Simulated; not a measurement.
# Mg2B2K, PBE: a self-consistent calculation at fixed positions

Program: an electronic-structure code (development build), plane waves with its own PAW datasets. The cell is a known structure type with other elements put in, at an estimated volume. It was generated, and needn't be a real material.

## Input

Lengths are in Å, energies in eV and positions fractional. Keys for the starting density, mixing and convergence are left out.

```yaml
crystal:
  lattice:
    - [4.050545, 0.0, 0.0]
    - [0.0, 4.050545, 0.0]
    - [0.0, 0.0, 5.494445]
  atoms:
    - { symbol: Mg, position: [0.0, 0.5, 0.5] }
    - { symbol: Mg, position: [0.5, 0.0, 0.5] }
    - { symbol: B, position: [0.5, 0.5, 0.24] }
    - { symbol: B, position: [0.5, 0.5, 0.76] }
    - { symbol: K, position: [0.0, 0.0, 0.0] }
kpoints:
  mp_grid: { grid: [5, 5, 4], shift: [0.0, 0.0, 0.5] }
magnetization:
  spin_polarized: false
scf:
  occupations: { method: fermi_dirac, width: 0.1308 }
  lower_state_search: "off"
hamiltonian:
  pseudopotentials: { kind: paw }
  xc: pbe
basis:
  ecutwfc: 420
```

## Result

- Free energy: -5692.3272 eV per cell, -1138.4654 eV per atom (its zero depends on the PAW datasets)
- Energy extrapolated to zero smearing: -5692.2251 eV per cell
- Valence electrons: 35
- k-points at the start of the run: 12
- Spin: not polarised

Electrons near each atom are the smooth valence density's integral over a sphere (radii in Å: Mg 1.40, B 1.15, K 1.40). The spheres may overlap, only waves up to 11 Å⁻¹ are summed, and the values aren't ionic charges.

| Atom | Electrons |
|---|---|
| Mg 1 | 9.13 |
| Mg 2 | 9.13 |
| B 3 | 2.31 |
| B 4 | 2.31 |
| K 5 | 7.92 |

Long-wave Fourier components of the smooth valence density, as its integral over the cell times exp(-iG·r), in electrons:

| h k l | d, Å | Re | Im |
|---|---|---|---|
| 0 0 1 | 5.494 | -9.85 | 0.00 |
| 0 1 0 | 4.051 | 2.34 | 0.00 |
| 1 0 0 | 4.051 | 2.34 | 0.00 |
| 0 1 1 | 3.260 | 5.35 | 0.00 |
| 0 1 -1 | 3.260 | 5.35 | 0.00 |
| 1 0 1 | 3.260 | 5.35 | 0.00 |
| 1 0 -1 | 3.260 | 5.35 | 0.00 |
| 1 1 0 | 2.864 | -6.74 | 0.00 |
| 1 -1 0 | 2.864 | -6.74 | 0.00 |
| 0 0 2 | 2.747 | 15.9 | 0.00 |
| 1 1 1 | 2.540 | 17.4 | 0.00 |
| 1 1 -1 | 2.540 | 17.4 | 0.00 |
| 1 -1 1 | 2.540 | 17.4 | 0.00 |
| 1 -1 -1 | 2.540 | 17.4 | 0.00 |

This state isn't known to be the ground state.
